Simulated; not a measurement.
# F6BaPb, PBE: a self-consistent calculation at fixed positions

Program: an electronic-structure code (development build), plane waves with its own PAW datasets. The cell matches entry 1537422 of the Crystallography Open Database, at 1.020 times its volume per atom.

## Input

Lengths are in Å, energies in eV and positions fractional. Keys for the starting density, mixing and convergence are left out.

```yaml
crystal:
  lattice:
    - [5.013182, 0.0, 0.0]
    - [-0.596186, 4.977606, 0.0]
    - [-0.596186, -0.671857, 4.932055]
  atoms:
    - { symbol: F, position: [0.272, 0.272, 0.861] }
    - { symbol: F, position: [0.861, 0.272, 0.272] }
    - { symbol: F, position: [0.272, 0.861, 0.272] }
    - { symbol: F, position: [0.728, 0.728, 0.139] }
    - { symbol: F, position: [0.728, 0.139, 0.728] }
    - { symbol: F, position: [0.139, 0.728, 0.728] }
    - { symbol: Ba, position: [0.5, 0.5, 0.5] }
    - { symbol: Pb, position: [0.0, 0.0, 0.0] }
kpoints:
  mp_grid: { grid: [4, 4, 4], shift: [0.0, 0.0, 0.0] }
magnetization:
  spin_polarized: false
scf:
  occupations: { method: fermi_dirac }
  lower_state_search: "off"
hamiltonian:
  pseudopotentials: { kind: paw }
  xc: pbe
basis:
  ecutwfc: 420
```

## Result

- Free energy: -22709.8490 eV per cell, -2838.7311 eV per atom (its zero depends on the PAW datasets)
- Energy extrapolated to zero smearing: -22709.8490 eV per cell
- Valence electrons: 66
- k-points at the start of the run: 13
- Spin: not polarised

Electrons near each atom are the smooth valence density's integral over a sphere (radii in Å: F 0.96, Ba 1.40, Pb 1.40). The spheres may overlap, only waves up to 11 Å⁻¹ are summed, and the values aren't ionic charges.

| Atom | Electrons |
|---|---|
| F 1 | 6.71 |
| F 2 | 6.71 |
| F 3 | 6.71 |
| F 4 | 6.71 |
| F 5 | 6.71 |
| F 6 | 6.71 |
| Ba 7 | 7.36 |
| Pb 8 | 12.37 |

Long-wave Fourier components of the smooth valence density, as the integral over the cell of the density times exp(-iG·r), in electrons:

| h k l | d, Å | Re | Im |
|---|---|---|---|
| 0 1 0 | 4.932 | 8.88 | 0.00 |
| 0 0 1 | 4.932 | 8.88 | 0.00 |
| 1 0 0 | 4.932 | 8.88 | 0.00 |
| 0 1 -1 | 3.750 | 5.15 | 0.00 |
| 1 0 -1 | 3.750 | 5.15 | 0.00 |
| 1 -1 0 | 3.750 | 5.15 | 0.00 |
| 0 1 1 | 3.274 | 16.4 | 0.00 |
| 1 0 1 | 3.274 | 16.4 | 0.00 |
| 1 1 0 | 3.274 | 16.4 | 0.00 |
| 1 1 -1 | 2.985 | 13.5 | 0.00 |
| 1 -1 1 | 2.985 | 13.5 | 0.00 |
| 1 -1 -1 | 2.985 | 13.5 | 0.00 |
| 1 1 1 | 2.527 | -20.7 | 0.00 |
| 0 2 0 | 2.466 | -12.1 | 0.00 |

This state isn't known to be the ground state.
